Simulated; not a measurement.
# NaF6P, r2SCAN: a self-consistent calculation at fixed positions

Program: an electronic-structure code (development build), plane waves with its own PAW datasets. The cell is strained, with displaced atoms. It was generated, and needn't be a real material.

## Input

Lengths are in Å, energies in eV and positions fractional. Keys for the starting density, mixing and convergence are left out.

```yaml
crystal:
  lattice:
    - [0.03393, 3.690581, 3.705979]
    - [3.638597, -0.039, 3.778909]
    - [3.666092, 3.791006, -0.066495]
  atoms:
    - { symbol: Na, position: [0.52014, 0.486503, 0.489954] }
    - { symbol: F, position: [0.805074, 0.207596, 0.180058] }
    - { symbol: F, position: [0.222046, 0.775436, 0.204874] }
    - { symbol: F, position: [0.215275, 0.802945, 0.795945] }
    - { symbol: F, position: [0.792788, 0.186525, 0.817107] }
    - { symbol: F, position: [0.185875, 0.199167, 0.805889] }
    - { symbol: F, position: [0.801355, 0.802129, 0.198056] }
    - { symbol: P, position: [0.003157, 0.990987, 0.007021] }
kpoints:
  mp_grid: { grid: [4, 4, 4], shift: [0.0, 0.0, 0.5] }
magnetization:
  spin_polarized: false
scf:
  occupations: { method: fermi_dirac }
  lower_state_search: "off"
hamiltonian:
  pseudopotentials: { kind: paw }
  xc: r2scan
basis:
  ecutwfc: 500
```

## Result

- Free energy: -7109.3466 eV per cell, -888.6683 eV per atom (its zero depends on the PAW datasets)
- Energy extrapolated to zero smearing: -7109.3466 eV per cell
- Valence electrons: 56
- k-points at the start of the run: 32
- Spin: not polarised

Electrons near each atom are the smooth valence density's integral over a sphere (radii in Å: Na 1.40, F 0.96, P 1.39). The spheres may overlap, only waves up to 11 Å⁻¹ are summed, and the values aren't ionic charges.

| Atom | Electrons |
|---|---|
| Na 1 | 8.42 |
| F 2 | 7.09 |
| F 3 | 6.94 |
| F 4 | 7.05 |
| F 5 | 7.02 |
| F 6 | 7.04 |
| F 7 | 7.02 |
| P 8 | 16.16 |

Long-wave Fourier components of the smooth valence density, as its integral over the cell times exp(-iG·r), in electrons:

| h k l | d, Å | Re | Im |
|---|---|---|---|
| 0 0 1 | 4.371 | 8.10 | -0.56 |
| 0 1 0 | 4.327 | 6.24 | -0.24 |
| 1 1 1 | 4.272 | 7.63 | -0.16 |
| 1 0 0 | 4.219 | 5.74 | 0.70 |
| 1 1 0 | 3.774 | 24.0 | -0.85 |
| 1 0 1 | 3.758 | 23.3 | 1.06 |
| 0 1 1 | 3.635 | 23.5 | 1.08 |
| 0 1 -1 | 2.713 | 1.36 | -2.54 |
| 1 1 2 | 2.635 | 1.90 | 0.74 |
| 1 2 1 | 2.621 | 1.50 | 2.23 |
| 1 0 -1 | 2.615 | 1.46 | -0.22 |
| 2 1 1 | 2.615 | 0.83 | -1.65 |
| 1 -1 0 | 2.591 | 0.00 | 0.80 |
| 1 0 2 | 2.293 | -5.61 | 1.67 |

This state isn't known to be the ground state.
